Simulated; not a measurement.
# SeYb, HSE06: a self-consistent calculation at fixed positions

Program: an electronic-structure code (development build), plane waves with its own PAW datasets. The cell is a known structure type with other elements put in, at an estimated volume. It was generated, and needn't be a real material.

## Input

Lengths are in Å, energies in eV and positions fractional. Keys for the starting density, mixing and convergence are left out.

```yaml
crystal:
  lattice:
    - [0.0, 2.860744, 2.860744]
    - [2.860744, 0.0, 2.860744]
    - [2.860744, 2.860744, 0.0]
  atoms:
    - { symbol: Se, position: [0.5, 0.5, 0.5] }
    - { symbol: Yb, position: [0.0, 0.0, 0.0] }
kpoints:
  mp_grid: { grid: [3, 3, 3], shift: [0, 0, 0] }
magnetization:
  spin_polarized: false
scf:
  occupations: { method: gaussian, width: 0.0144 }
hamiltonian:
  pseudopotentials: { kind: paw }
  xc: hse06
basis:
  ecutwfc: 420
```

## Result

The hybrid ran on the mesh above. Its free energy and density were then corrected to a 5×5×5 mesh, by adding the change that a PBE run showed between the two meshes.

- Free energy: -19268.5579 eV per cell, -9634.2790 eV per atom (its zero depends on the PAW datasets)
- Valence electrons: 40
- k-points at the start of the run: 4
- Spin: not polarised

Electrons near each atom are the smooth valence density's integral over a sphere (radii in Å: Se 1.40, Yb 1.40). The spheres may overlap, only waves up to 11 Å⁻¹ are summed, and the values aren't ionic charges.

| Atom | Electrons |
|---|---|
| Se 1 | 15.30 |
| Yb 2 | 22.17 |

Long-wave Fourier components of the smooth valence density, as its integral over the cell times exp(-iG·r), in electrons:

| h k l | d, Å | Re | Im |
|---|---|---|---|
| 0 0 1 | 3.303 | 5.83 | 0.00 |
| 0 1 0 | 3.303 | 5.83 | 0.00 |
| 1 0 0 | 3.303 | 5.83 | 0.00 |
| 1 1 1 | 3.303 | 5.83 | 0.00 |
| 0 1 1 | 2.861 | 26.8 | 0.00 |
| 1 0 1 | 2.861 | 26.8 | 0.00 |
| 1 1 0 | 2.861 | 26.8 | 0.00 |
| 1 2 1 | 2.023 | 20.0 | 0.00 |
| 2 1 1 | 2.023 | 20.0 | 0.00 |
| 0 1 -1 | 2.023 | 20.0 | 0.00 |
| 1 0 -1 | 2.023 | 20.0 | 0.00 |
| 1 1 2 | 2.023 | 20.0 | 0.00 |
| 1 -1 0 | 2.023 | 20.0 | 0.00 |
| 0 1 2 | 1.725 | 3.49 | 0.00 |

This state isn't known to be the ground state.
